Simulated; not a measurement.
# Tl2Au6Rb4, PBE: a self-consistent calculation at fixed positions

Program: an electronic-structure code (development build), plane waves with its own PAW datasets. The cell is strained, with displaced atoms. It was generated, and needn't be a real material.

## Input

Lengths are in Å, energies in eV and positions fractional. Keys for the starting density, mixing and convergence are left out.

```yaml
crystal:
  lattice:
    - [5.592647, 0.168429, -0.030816]
    - [0.200623, 6.438641, 0.11353]
    - [-0.049246, 0.152316, 9.29078]
  atoms:
    - { symbol: Tl, position: [0.245218, 0.531704, 0.590711] }
    - { symbol: Tl, position: [0.804324, 0.476944, 0.416029] }
    - { symbol: Au, position: [0.238513, 0.204065, 0.771022] }
    - { symbol: Au, position: [0.206449, 0.812021, 0.777959] }
    - { symbol: Au, position: [0.752676, 0.76086, 0.192586] }
    - { symbol: Au, position: [0.730626, 0.192962, 0.21738] }
    - { symbol: Au, position: [0.974472, 0.037544, 0.012477] }
    - { symbol: Au, position: [0.521125, 0.990973, 0.998326] }
    - { symbol: Rb, position: [0.23646, 0.027967, 0.348196] }
    - { symbol: Rb, position: [0.745862, 0.005445, 0.611502] }
    - { symbol: Rb, position: [0.252805, 0.529271, 0.117871] }
    - { symbol: Rb, position: [0.73947, 0.490839, 0.851612] }
kpoints:
  mp_grid: { grid: [3, 3, 2], shift: [0.0, 0.5, 0.5] }
magnetization:
  spin_polarized: false
scf:
  occupations: { method: fermi_dirac }
  lower_state_search: "off"
hamiltonian:
  pseudopotentials: { kind: paw }
  xc: pbe
basis:
  ecutwfc: 420
```

## Result

- Free energy: -114855.1007 eV per cell, -9571.2584 eV per atom (its zero depends on the PAW datasets)
- Energy extrapolated to zero smearing: -114855.0545 eV per cell
- Valence electrons: 176
- k-points at the start of the run: 9
- Spin: not polarised

Electrons near each atom are the smooth valence density's integral over a sphere (radii in Å: Tl 1.40, Au 1.40, Rb 1.40). The spheres may overlap, only waves up to 11 Å⁻¹ are summed, and the values aren't ionic charges.

| Atom | Electrons |
|---|---|
| Tl 1 | 11.45 |
| Tl 2 | 11.39 |
| Au 3 | 17.94 |
| Au 4 | 17.97 |
| Au 5 | 17.95 |
| Au 6 | 17.97 |
| Au 7 | 17.95 |
| Au 8 | 17.93 |
| Rb 9 | 7.50 |
| Rb 10 | 7.49 |
| Rb 11 | 7.49 |
| Rb 12 | 7.49 |

Long-wave Fourier components of the smooth valence density, as its integral over the cell times exp(-iG·r), in electrons:

| h k l | d, Å | Re | Im |
|---|---|---|---|
| 0 0 1 | 9.286 | 30.8 | -0.02 |
| 0 1 0 | 6.427 | 29.9 | -2.56 |
| 1 0 0 | 5.584 | 7.53 | 4.71 |
| 0 1 1 | 5.372 | 33.9 | 2.11 |
| 0 1 -1 | 5.201 | 35.4 | 0.77 |
| 1 0 -1 | 4.812 | -54.9 | 3.48 |
| 1 0 1 | 4.760 | 48.5 | 9.90 |
| 0 0 2 | 4.643 | -17.8 | -9.95 |
| 1 1 0 | 4.350 | 0.43 | 1.19 |
| 1 -1 0 | 4.093 | -3.78 | 1.31 |
| 1 1 1 | 3.960 | 4.88 | 2.88 |
| 1 1 -1 | 3.919 | -5.07 | -1.61 |
| 0 1 2 | 3.827 | 12.9 | -1.02 |
| 1 -1 -1 | 3.789 | -2.39 | 4.10 |

This state isn't known to be the ground state.
